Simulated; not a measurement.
# Br6Sc2, PBE: a self-consistent calculation at fixed positions

Program: an electronic-structure code (development build), plane waves with its own PAW datasets. The cell is a known structure type with other elements put in, then strained and with its atoms displaced. It was generated, and needn't be a real material.

## Input

Lengths are in Å, energies in eV and positions fractional. Keys for the starting density, mixing and convergence are left out.

```yaml
crystal:
  lattice:
    - [3.235944, 5.841457, 0.026741]
    - [-3.509875, 5.999611, 0.026693]
    - [0.091355, -3.918383, 6.354239]
  atoms:
    - { symbol: Br, position: [0.092913, 0.408932, 0.272483] }
    - { symbol: Br, position: [0.717278, 0.076296, 0.239437] }
    - { symbol: Br, position: [0.402508, 0.741741, 0.245285] }
    - { symbol: Br, position: [0.918311, 0.550633, 0.742789] }
    - { symbol: Br, position: [0.289764, 0.905352, 0.7767] }
    - { symbol: Br, position: [0.581705, 0.284889, 0.748921] }
    - { symbol: Sc, position: [0.307416, 0.353578, 0.989381] }
    - { symbol: Sc, position: [0.684967, 0.608959, 0.997595] }
kpoints:
  mp_grid: { grid: [3, 3, 3], shift: [0.5, 0.5, 0.0] }
magnetization:
  spin_polarized: false
scf:
  occupations: { method: fermi_dirac }
  lower_state_search: "off"
hamiltonian:
  pseudopotentials: { kind: paw }
  xc: pbe
basis:
  ecutwfc: 420
```

## Result

- Free energy: -20983.6615 eV per cell, -2622.9577 eV per atom (its zero depends on the PAW datasets)
- Energy extrapolated to zero smearing: -20983.6614 eV per cell
- Valence electrons: 64
- k-points at the start of the run: 14
- Spin: not polarised

Electrons near each atom are the smooth valence density's integral over a sphere (radii in Å: Br 1.40, Sc 1.40). The spheres may overlap, only waves up to 11 Å⁻¹ are summed, and the values aren't ionic charges.

| Atom | Electrons |
|---|---|
| Br 1 | 6.05 |
| Br 2 | 6.05 |
| Br 3 | 6.06 |
| Br 4 | 6.10 |
| Br 5 | 6.07 |
| Br 6 | 6.15 |
| Sc 7 | 9.35 |
| Sc 8 | 9.50 |

Long-wave Fourier components of the smooth valence density, as its integral over the cell times exp(-iG·r), in electrons:

| h k l | d, Å | Re | Im |
|---|---|---|---|
| 0 0 1 | 6.372 | 18.9 | 0.63 |
| 0 1 0 | 5.712 | -14.1 | -1.99 |
| 1 1 -1 | 5.637 | -8.43 | -2.03 |
| 1 0 0 | 5.507 | -8.92 | -0.87 |
| 0 1 -1 | 5.058 | -10.7 | 1.71 |
| 1 1 0 | 5.050 | -7.13 | -2.06 |
| 1 0 -1 | 4.912 | -7.09 | 0.04 |
| 0 1 1 | 3.740 | -7.91 | -2.34 |
| 1 1 -2 | 3.701 | -6.31 | 0.92 |
| 1 0 1 | 3.682 | -6.54 | -0.74 |
| 1 2 -1 | 3.475 | 0.32 | 2.20 |
| 1 -1 0 | 3.370 | 1.18 | -0.52 |
| 2 1 -1 | 3.337 | 6.35 | 1.27 |
| 1 1 1 | 3.224 | -2.78 | -1.01 |

This state isn't known to be the ground state.
